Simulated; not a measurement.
# OPa, r2SCAN: a self-consistent calculation at fixed positions

Program: an electronic-structure code (development build), plane waves with its own PAW datasets. The cell matches entry 1537781 of the Crystallography Open Database, at 0.990 times its volume per atom.

## Input

Lengths are in Å, energies in eV and positions fractional. Keys for the starting density, mixing and convergence are left out.

```yaml
crystal:
  lattice:
    - [0.0, 2.453261, 2.453261]
    - [2.453261, 0.0, 2.453261]
    - [2.453261, 2.453261, 0.0]
  atoms:
    - { symbol: O, position: [0.0, 0.0, 0.0] }
    - { symbol: Pa, position: [0.5, 0.5, 0.5] }
kpoints:
  mp_grid: { grid: [6, 6, 6], shift: [0.0, 0.0, 0.0] }
magnetization:
  spin_polarized: false
scf:
  occupations: { method: tetrahedron }
  lower_state_search: "off"
hamiltonian:
  pseudopotentials: { kind: paw }
  xc: r2scan
basis:
  ecutwfc: 500
```

## Result

- Free energy: -14228.6874 eV per cell, -7114.3437 eV per atom (its zero depends on the PAW datasets)
- Valence electrons: 19
- k-points at the start of the run: 16
- Spin: not polarised

Electrons near each atom are the smooth valence density's integral over a sphere (radii in Å: O 0.95, Pa 1.40). The spheres may overlap, only waves up to 11 Å⁻¹ are summed, and the values aren't ionic charges.

| Atom | Electrons |
|---|---|
| O 1 | 5.77 |
| Pa 2 | 9.92 |

Long-wave Fourier components of the smooth valence density, as its integral over the cell times exp(-iG·r), in electrons:

| h k l | d, Å | Re | Im |
|---|---|---|---|
| 0 0 1 | 2.833 | 0.02 | 0.00 |
| 0 1 0 | 2.833 | 0.02 | 0.00 |
| 1 0 0 | 2.833 | 0.02 | 0.00 |
| 1 1 1 | 2.833 | 0.02 | 0.00 |
| 0 1 1 | 2.453 | 6.81 | 0.00 |
| 1 0 1 | 2.453 | 6.81 | 0.00 |
| 1 1 0 | 2.453 | 6.81 | 0.00 |
| 1 2 1 | 1.735 | 3.32 | 0.00 |
| 2 1 1 | 1.735 | 3.32 | 0.00 |
| 0 1 -1 | 1.735 | 3.32 | 0.00 |
| 1 0 -1 | 1.735 | 3.32 | 0.00 |
| 1 1 2 | 1.735 | 3.32 | 0.00 |
| 1 -1 0 | 1.735 | 3.32 | 0.00 |
| 0 1 2 | 1.479 | 1.57 | 0.00 |

This state isn't known to be the ground state.
